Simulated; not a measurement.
# Ir2Fe4O8, PBE: a self-consistent calculation at fixed positions

Program: an electronic-structure code (development build), plane waves with its own PAW datasets. The cell is a known structure type with other elements put in, at an estimated volume. It was generated, and needn't be a real material.

## Input

Lengths are in Å, energies in eV and positions fractional. Keys for the starting density, mixing and convergence are left out.

```yaml
crystal:
  lattice:
    - [0.0, 4.165536, 4.165536]
    - [4.165536, 0.0, 4.165536]
    - [4.165536, 4.165536, 0.0]
  atoms:
    - { symbol: Ir, position: [0.0, 0.0, 0.0] }
    - { symbol: Ir, position: [0.25, 0.25, 0.25] }
    - { symbol: Fe, position: [0.625, 0.625, 0.625] }
    - { symbol: Fe, position: [0.125, 0.625, 0.625] }
    - { symbol: Fe, position: [0.625, 0.625, 0.125] }
    - { symbol: Fe, position: [0.625, 0.125, 0.625] }
    - { symbol: O, position: [0.38, 0.38, 0.38] }
    - { symbol: O, position: [0.39, 0.87, 0.87] }
    - { symbol: O, position: [0.38, 0.38, 0.86] }
    - { symbol: O, position: [0.87, 0.39, 0.87] }
    - { symbol: O, position: [0.86, 0.38, 0.38] }
    - { symbol: O, position: [0.87, 0.87, 0.87] }
    - { symbol: O, position: [0.38, 0.86, 0.38] }
    - { symbol: O, position: [0.87, 0.87, 0.39] }
kpoints:
  mp_grid: { grid: [4, 4, 4], shift: [0.0, 0.0, 0.0] }
magnetization:
  spin_polarized: false
scf:
  occupations: { method: fermi_dirac }
  lower_state_search: "off"
hamiltonian:
  pseudopotentials: { kind: paw }
  xc: pbe
basis:
  ecutwfc: 420
```

## Result

- Free energy: -46318.3964 eV per cell, -3308.4569 eV per atom (its zero depends on the PAW datasets)
- Energy extrapolated to zero smearing: -46318.0782 eV per cell
- Valence electrons: 146
- k-points at the start of the run: 8
- Spin: not polarised

Electrons near each atom are the smooth valence density's integral over a sphere (radii in Å: Ir 1.40, Fe 1.40, O 0.95). The spheres may overlap, only waves up to 11 Å⁻¹ are summed, and the values aren't ionic charges.

| Atom | Electrons |
|---|---|
| Ir 1 | 16.77 |
| Ir 2 | 16.77 |
| Fe 3 | 16.07 |
| Fe 4 | 16.07 |
| Fe 5 | 16.07 |
| Fe 6 | 16.07 |
| O 7 | 5.73 |
| O 8 | 5.73 |
| O 9 | 5.73 |
| O 10 | 5.73 |
| O 11 | 5.73 |
| O 12 | 5.73 |
| O 13 | 5.73 |
| O 14 | 5.73 |

Long-wave Fourier components of the smooth valence density, as its integral over the cell times exp(-iG·r), in electrons:

| h k l | d, Å | Re | Im |
|---|---|---|---|
| 0 0 1 | 4.810 | -7.46 | 7.46 |
| 0 1 0 | 4.810 | -7.46 | 7.46 |
| 1 0 0 | 4.810 | -7.46 | 7.46 |
| 1 1 1 | 4.810 | -7.46 | -7.46 |
| 0 1 -1 | 2.946 | 19.4 | 0.00 |
| 1 0 -1 | 2.946 | 19.4 | 0.00 |
| 1 1 2 | 2.946 | 19.4 | 0.00 |
| 1 2 1 | 2.946 | 19.4 | 0.00 |
| 1 -1 0 | 2.946 | 19.4 | 0.00 |
| 2 1 1 | 2.946 | 19.4 | 0.00 |
| 0 1 2 | 2.512 | 22.2 | 22.2 |
| 0 2 1 | 2.512 | 22.2 | 22.2 |
| 1 0 2 | 2.512 | 22.2 | 22.2 |
| 1 1 -1 | 2.512 | 22.2 | -22.2 |

This state isn't known to be the ground state.
